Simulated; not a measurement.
# Br6S2Pt, PBE: a self-consistent calculation at fixed positions

Program: an electronic-structure code (development build), plane waves with its own PAW datasets. The cell is a known structure type with other elements put in, then strained and with its atoms displaced. It was generated, and needn't be a real material.

## Input

Lengths are in Å, energies in eV and positions fractional. Keys for the starting density, mixing and convergence are left out.

```yaml
crystal:
  lattice:
    - [4.641895, 0.001855, 0.058989]
    - [-0.559529, 7.102729, -0.059177]
    - [-1.134365, -2.248368, 8.286081]
  atoms:
    - { symbol: Br, position: [0.400058, 0.023257, 0.287864] }
    - { symbol: Br, position: [0.586372, 0.007859, 0.729457] }
    - { symbol: Br, position: [0.200725, 0.344094, 0.053278] }
    - { symbol: Br, position: [0.821889, 0.713191, 0.975762] }
    - { symbol: S, position: [0.174293, 0.280145, 0.306525] }
    - { symbol: S, position: [0.786564, 0.714003, 0.675848] }
    - { symbol: Pt, position: [0.527064, 0.533423, 0.504054] }
    - { symbol: Br, position: [0.149615, 0.357451, 0.653564] }
    - { symbol: Br, position: [0.770294, 0.656676, 0.333677] }
kpoints:
  mp_grid: { grid: [4, 3, 2], shift: [0.5, 0.0, 0.0] }
magnetization:
  spin_polarized: false
scf:
  occupations: { method: fermi_dirac, width: 0.0202 }
  lower_state_search: "off"
hamiltonian:
  pseudopotentials: { kind: paw }
  xc: pbe
basis:
  ecutwfc: 420
```

## Result

- Free energy: -31025.1056 eV per cell, -3447.2340 eV per atom (its zero depends on the PAW datasets)
- Energy extrapolated to zero smearing: -31025.1056 eV per cell
- Valence electrons: 72
- k-points at the start of the run: 12
- Spin: not polarised

Electrons near each atom are the smooth valence density's integral over a sphere (radii in Å: Br 1.40, S 1.32, Pt 1.40). The spheres may overlap, only waves up to 11 Å⁻¹ are summed, and the values aren't ionic charges.

| Atom | Electrons |
|---|---|
| Br 1 | 6.09 |
| Br 2 | 5.99 |
| Br 3 | 5.96 |
| Br 4 | 5.90 |
| S 5 | 5.29 |
| S 6 | 5.91 |
| Pt 7 | 17.52 |
| Br 8 | 5.96 |
| Br 9 | 6.24 |

Long-wave Fourier components of the smooth valence density, as its integral over the cell times exp(-iG·r), in electrons:

| h k l | d, Å | Re | Im |
|---|---|---|---|
| 0 0 1 | 8.283 | -17.7 | -1.00 |
| 0 1 0 | 6.842 | -17.7 | 3.35 |
| 0 1 -1 | 6.148 | 17.3 | -2.67 |
| 0 1 1 | 4.693 | 8.97 | -1.90 |
| 1 0 0 | 4.580 | -12.2 | 3.09 |
| 1 0 -1 | 4.278 | 21.8 | -2.74 |
| 0 0 2 | 4.142 | 4.71 | -2.12 |
| 0 1 -2 | 4.059 | -16.3 | 1.39 |
| 1 -1 0 | 4.022 | 22.7 | 2.15 |
| 1 0 1 | 3.783 | 8.39 | -2.49 |
| 1 1 -1 | 3.682 | -5.16 | 6.89 |
| 1 -1 1 | 3.663 | -15.6 | -2.69 |
| 1 1 0 | 3.621 | -15.1 | -4.94 |
| 1 -1 -1 | 3.575 | -5.56 | 1.54 |

This state isn't known to be the ground state.
